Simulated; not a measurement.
# Mo4Sn4Dy4, r2SCAN: a self-consistent calculation at fixed positions

Program: an electronic-structure code (development build), plane waves with its own PAW datasets. The cell is a known structure type with other elements put in, at an estimated volume. It was generated, and needn't be a real material.

## Input

Lengths are in Å, energies in eV and positions fractional. Keys for the starting density, mixing and convergence are left out.

```yaml
crystal:
  lattice:
    - [7.337207, 0.0, 0.0]
    - [0.0, 4.661116, 0.0]
    - [0.0, 0.0, 7.66326]
  atoms:
    - { symbol: Mo, position: [0.161, 0.25, 0.561] }
    - { symbol: Mo, position: [0.339, 0.75, 0.061] }
    - { symbol: Mo, position: [0.661, 0.25, 0.939] }
    - { symbol: Mo, position: [0.839, 0.75, 0.439] }
    - { symbol: Sn, position: [0.83, 0.25, 0.574] }
    - { symbol: Sn, position: [0.67, 0.75, 0.074] }
    - { symbol: Sn, position: [0.33, 0.25, 0.926] }
    - { symbol: Sn, position: [0.17, 0.75, 0.426] }
    - { symbol: Dy, position: [0.026, 0.25, 0.206] }
    - { symbol: Dy, position: [0.474, 0.75, 0.706] }
    - { symbol: Dy, position: [0.526, 0.25, 0.294] }
    - { symbol: Dy, position: [0.974, 0.75, 0.794] }
kpoints:
  mp_grid: { grid: [3, 4, 3], shift: [0.5, 0.5, 0.0] }
magnetization:
  spin_polarized: false
scf:
  occupations: { method: fermi_dirac }
hamiltonian:
  pseudopotentials: { kind: paw }
  xc: r2scan
basis:
  ecutwfc: 500
```

## Result

- Free energy: -86473.6106 eV per cell, -7206.1342 eV per atom (its zero depends on the PAW datasets)
- Energy extrapolated to zero smearing: -86472.9382 eV per cell
- Valence electrons: 192
- k-points at the start of the run: 18 (the crystal's symmetry wasn't imposed)
- Spin: not polarised

Electrons near each atom are the smooth valence density's integral over a sphere (radii in Å: Mo 1.40, Sn 1.40, Dy 1.40). The spheres may overlap, only waves up to 11 Å⁻¹ are summed, and the values aren't ionic charges.

| Atom | Electrons |
|---|---|
| Mo 1 | 12.91 |
| Mo 2 | 12.91 |
| Mo 3 | 12.91 |
| Mo 4 | 12.91 |
| Sn 5 | 12.84 |
| Sn 6 | 12.84 |
| Sn 7 | 12.84 |
| Sn 8 | 12.84 |
| Dy 9 | 17.92 |
| Dy 10 | 17.92 |
| Dy 11 | 17.92 |
| Dy 12 | 17.92 |

Long-wave Fourier components of the smooth valence density, as its integral over the cell times exp(-iG·r), in electrons:

| h k l | d, Å | Re | Im |
|---|---|---|---|
| 1 0 1 | 5.300 | -24.4 | 0.00 |
| 1 0 -1 | 5.300 | -24.4 | 0.00 |
| 0 1 1 | 3.982 | -24.8 | 0.00 |
| 0 1 -1 | 3.982 | 24.8 | 0.00 |
| 0 0 2 | 3.832 | 1.41 | 0.00 |
| 2 0 0 | 3.669 | 17.5 | 0.00 |
| 1 1 1 | 3.500 | -3.23 | -0.01 |
| 1 1 -1 | 3.500 | -3.23 | 0.01 |
| 1 -1 1 | 3.500 | 3.23 | -0.01 |
| 1 -1 -1 | 3.500 | 3.23 | 0.01 |
| 1 0 2 | 3.396 | 0.34 | 0.00 |
| 1 0 -2 | 3.396 | -0.34 | 0.00 |
| 2 0 1 | 3.309 | -18.8 | 0.00 |
| 2 0 -1 | 3.309 | 18.8 | 0.00 |

This state isn't known to be the ground state.
